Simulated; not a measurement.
# YS2, r2SCAN: a self-consistent calculation at fixed positions

Program: an electronic-structure code (development build), plane waves with its own PAW datasets. The cell is a crystal's, with a point defect. It was generated, and needn't be a real material.

## Input

Lengths are in Å, energies in eV and positions fractional. Keys for the starting density, mixing and convergence are left out.

```yaml
crystal:
  lattice:
    - [-2.761513, -0.009982, 2.76283]
    - [2.728274, 0.004626, 2.729591]
    - [0.014607, 5.464609, -0.005356]
  atoms:
    - { symbol: "Y", position: [0.002332, 0.922743, 0.489241] }
    - { symbol: S, position: [0.975668, 0.038435, 0.99224] }
    - { symbol: S, position: [0.483717, 0.527483, 0.494173] }
kpoints:
  mp_grid: { grid: [5, 5, 4], shift: [0.0, 0.0, 0.5] }
magnetization:
  spin_polarized: false
scf:
  occupations: { method: fermi_dirac, width: 0.0377 }
  lower_state_search: "off"
hamiltonian:
  pseudopotentials: { kind: paw }
  xc: r2scan
basis:
  ecutwfc: 500
```

## Result

- Free energy: -5675.2470 eV per cell, -1891.7490 eV per atom (its zero depends on the PAW datasets)
- Energy extrapolated to zero smearing: -5675.2387 eV per cell
- Valence electrons: 23
- k-points at the start of the run: 50
- Spin: not polarised

Electrons near each atom are the smooth valence density's integral over a sphere (radii in Å: Y 1.40, S 1.32). The spheres may overlap, only waves up to 11 Å⁻¹ are summed, and the values aren't ionic charges.

| Atom | Electrons |
|---|---|
| Y 1 | 8.89 |
| S 2 | 5.06 |
| S 3 | 5.48 |

Long-wave Fourier components of the smooth valence density, as the integral over the cell of the density times exp(-iG·r), in electrons:

| h k l | d, Å | Re | Im |
|---|---|---|---|
| 0 0 1 | 5.465 | -8.19 | -0.50 |
| 1 0 0 | 3.906 | 6.48 | 0.05 |
| 0 1 0 | 3.859 | 5.68 | 2.95 |
| 1 0 -1 | 3.186 | 0.22 | 0.96 |
| 1 0 1 | 3.170 | 0.13 | 0.69 |
| 0 1 1 | 3.156 | 0.94 | -3.91 |
| 0 1 -1 | 3.149 | 0.47 | -3.71 |
| 1 1 0 | 2.746 | 8.71 | 1.75 |
| 1 -1 0 | 2.745 | 8.36 | -0.73 |
| 0 0 2 | 2.732 | 8.97 | 1.00 |
| 1 -1 -1 | 2.458 | -3.52 | 2.27 |
| 1 1 -1 | 2.455 | -3.82 | -1.59 |
| 1 1 1 | 2.452 | -3.57 | -2.06 |
| 1 -1 1 | 2.447 | -3.78 | 1.80 |

This state isn't known to be the ground state.
